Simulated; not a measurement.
# Ho2Ir4, PBE: a self-consistent calculation at fixed positions

Program: an electronic-structure code (development build), plane waves with its own PAW datasets. The cell is a crystal's, with a point defect. It was generated, and needn't be a real material.

## Input

Lengths are in Å, energies in eV and positions fractional. Keys for the starting density, mixing and convergence are left out.

```yaml
crystal:
  lattice:
    - [0.001373, 3.725042, 3.801837]
    - [3.754761, -0.022952, 3.826163]
    - [3.726748, 3.721355, 0.005061]
  atoms:
    - { symbol: Ho, position: [0.00064, 0.006259, 0.998262] }
    - { symbol: Ir, position: [0.252905, 0.247162, 0.260152] }
    - { symbol: Ir, position: [0.647977, 0.624562, 0.615343] }
    - { symbol: Ho, position: [0.125568, 0.629699, 0.630861] }
    - { symbol: Ir, position: [0.622886, 0.620262, 0.136138] }
    - { symbol: Ir, position: [0.630072, 0.120486, 0.632104] }
kpoints:
  mp_grid: { grid: [4, 4, 4], shift: [0.5, 0.5, 0.0] }
magnetization:
  spin_polarized: false
scf:
  occupations: { method: fermi_dirac }
  lower_state_search: "off"
hamiltonian:
  pseudopotentials: { kind: paw }
  xc: pbe
basis:
  ecutwfc: 420
```

## Result

- Free energy: -70375.8067 eV per cell, -11729.3011 eV per atom (its zero depends on the PAW datasets)
- Energy extrapolated to zero smearing: -70375.1546 eV per cell
- Valence electrons: 110
- k-points at the start of the run: 32
- Spin: not polarised

Electrons near each atom are the smooth valence density's integral over a sphere (radii in Å: Ho 1.40, Ir 1.40). The spheres may overlap, only waves up to 11 Å⁻¹ are summed, and the values aren't ionic charges.

| Atom | Electrons |
|---|---|
| Ho 1 | 19.04 |
| Ir 2 | 15.63 |
| Ir 3 | 16.12 |
| Ho 4 | 19.60 |
| Ir 5 | 16.11 |
| Ir 6 | 16.10 |

Long-wave Fourier components of the smooth valence density, as its integral over the cell times exp(-iG·r), in electrons:

| h k l | d, Å | Re | Im |
|---|---|---|---|
| 0 1 0 | 4.372 | -3.85 | 7.60 |
| 1 1 1 | 4.337 | -4.30 | -7.73 |
| 1 0 0 | 4.335 | 2.09 | 4.09 |
| 0 0 1 | 4.329 | -5.54 | 7.77 |
| 1 1 0 | 3.811 | 2.90 | 3.08 |
| 0 1 1 | 3.740 | 3.94 | -3.47 |
| 1 0 1 | 3.735 | 2.95 | 4.75 |
| 1 2 1 | 2.680 | 24.8 | -1.66 |
| 0 1 -1 | 2.674 | 24.8 | -1.86 |
| 2 1 1 | 2.661 | 17.6 | 0.92 |
| 1 0 -1 | 2.659 | 17.3 | -2.54 |
| 1 -1 0 | 2.652 | 17.3 | -1.04 |
| 1 1 2 | 2.633 | 24.4 | -2.45 |
| 1 2 0 | 2.300 | 17.9 | 13.9 |

This state isn't known to be the ground state.
